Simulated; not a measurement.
# OH2, a composed functional: a self-consistent calculation at fixed positions

Program: an electronic-structure code (development build), plane waves with its own PAW datasets. The system is an isolated atom, molecule or cluster in a periodic box.

## Input

Lengths are in Å, energies in eV and positions fractional. Keys for the starting density, mixing and convergence are left out.

```yaml
crystal:
  lattice:
    - [12.455983, 0.0, 0.0]
    - [0.0, 13.462152, 0.0]
    - [0.0, 0.0, 12.534329]
  atoms:
    - { symbol: O, position: [0.481310455, 0.509104611, 0.478302021] }
    - { symbol: H, position: [0.517975726, 0.554662965, 0.521697979] }
    - { symbol: H, position: [0.518689545, 0.445337035, 0.490221593] }
kpoints:
  mp_grid: { grid: [1, 1, 1], shift: [0.0, 0.0, 0.0] }
magnetization:
  spin_polarized: false
scf:
  occupations: { method: gaussian, width: 0.019 }
  lower_state_search: "off"
hamiltonian:
  pseudopotentials: { kind: paw }
  xc: { exchange: rpbe, correlation: pbe }
basis:
  ecutwfc: 420
```

## Result

- Free energy: -601.3495 eV per cell, -200.4498 eV per atom (its zero depends on the PAW datasets)
- Energy extrapolated to zero smearing: -601.3495 eV per cell
- Valence electrons: 8
- k-points at the start of the run: 1
- Spin: not polarised

Electrons near each atom are the smooth valence density's integral over a sphere (radii in Å: O 0.95, H 0.66). The spheres may overlap, only waves up to 11 Å⁻¹ are summed, and the values aren't ionic charges.

| Atom | Electrons |
|---|---|
| O 1 | 5.97 |
| H 2 | 1.14 |
| H 3 | 1.00 |

Long-wave Fourier components of the smooth valence density, as its integral over the cell times exp(-iG·r), in electrons:

| h k l | d, Å | Re | Im |
|---|---|---|---|
| 0 1 0 | 13.462 | -7.77 | 0.37 |
| 0 0 1 | 12.534 | -7.74 | -0.83 |
| 1 0 0 | 12.456 | -7.75 | -0.60 |
| 0 1 1 | 9.174 | 7.54 | 0.46 |
| 0 1 -1 | 9.174 | 7.50 | -1.17 |
| 1 1 0 | 9.143 | 7.57 | 0.24 |
| 1 -1 0 | 9.143 | 7.49 | 0.96 |
| 1 0 1 | 8.835 | 7.41 | 1.39 |
| 1 0 -1 | 8.835 | 7.59 | -0.22 |
| 1 1 1 | 7.386 | -7.26 | -1.03 |
| 1 1 -1 | 7.386 | -7.40 | 0.56 |
| 1 -1 1 | 7.386 | -7.14 | -1.70 |
| 1 -1 -1 | 7.386 | -7.36 | -0.14 |
| 0 2 0 | 6.731 | 7.12 | -0.70 |

This state isn't known to be the ground state.
